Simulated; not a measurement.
# Si2La2Ir2, r2SCANh: a self-consistent calculation at fixed positions

Program: an electronic-structure code (development build), plane waves with its own PAW datasets. The cell is a known structure type with other elements put in, at an estimated volume. It was generated, and needn't be a real material.

## Input

Lengths are in Å, energies in eV and positions fractional. Keys for the starting density, mixing and convergence are left out.

```yaml
crystal:
  lattice:
    - [4.2843645, 0.0, 0.0]
    - [0.0, 4.2843645, 0.0]
    - [0.0, 0.0, 7.20131462]
  atoms:
    - { symbol: Si, position: [0.25, 0.25, 0.175] }
    - { symbol: Si, position: [0.75, 0.75, 0.825] }
    - { symbol: La, position: [0.25, 0.25, 0.679] }
    - { symbol: La, position: [0.75, 0.75, 0.321] }
    - { symbol: Ir, position: [0.75, 0.25, 0.0] }
    - { symbol: Ir, position: [0.25, 0.75, 0.0] }
kpoints:
  mp_grid: { grid: [3, 3, 2], shift: [0, 0, 0] }
magnetization:
  spin_polarized: false
scf:
  occupations: { method: fermi_dirac }
hamiltonian:
  pseudopotentials: { kind: paw }
  xc: r2scanh
basis:
  ecutwfc: 500
```

## Result

The hybrid ran on the mesh above. Its free energy and density were then corrected to a 4×4×3 mesh, by adding the change that an r2SCAN run showed between the two meshes.

- Free energy: -37707.5471 eV per cell, -6284.5912 eV per atom (its zero depends on the PAW datasets)
- Valence electrons: 64
- k-points at the start of the run: 6
- Spin: not polarised

Electrons near each atom are the smooth valence density's integral over a sphere (radii in Å: Si 1.40, La 1.40, Ir 1.40). The spheres may overlap, only waves up to 11 Å⁻¹ are summed, and the values aren't ionic charges.

| Atom | Electrons |
|---|---|
| Si 1 | 3.66 |
| Si 2 | 3.66 |
| La 3 | 8.21 |
| La 4 | 8.21 |
| Ir 5 | 16.15 |
| Ir 6 | 16.15 |

Long-wave Fourier components of the smooth valence density, as the integral over the cell of the density times exp(-iG·r), in electrons:

| h k l | d, Å | Re | Im |
|---|---|---|---|
| 0 0 1 | 7.201 | 26.1 | 0.00 |
| 0 1 1 | 3.682 | 6.60 | 0.00 |
| 0 1 -1 | 3.682 | -6.60 | 0.00 |
| 1 0 1 | 3.682 | 6.60 | 0.00 |
| 1 0 -1 | 3.682 | -6.60 | 0.00 |
| 0 0 2 | 3.601 | 14.2 | 0.00 |
| 1 1 0 | 3.030 | 9.98 | 0.00 |
| 1 -1 0 | 3.030 | -9.98 | 0.00 |
| 1 1 1 | 2.792 | 20.9 | 0.00 |
| 1 1 -1 | 2.792 | 20.9 | 0.00 |
| 1 -1 1 | 2.792 | -20.9 | 0.00 |
| 1 -1 -1 | 2.792 | -20.9 | 0.00 |
| 0 1 2 | 2.756 | -6.37 | 0.00 |
| 0 1 -2 | 2.756 | 6.37 | 0.00 |

This state isn't known to be the ground state.
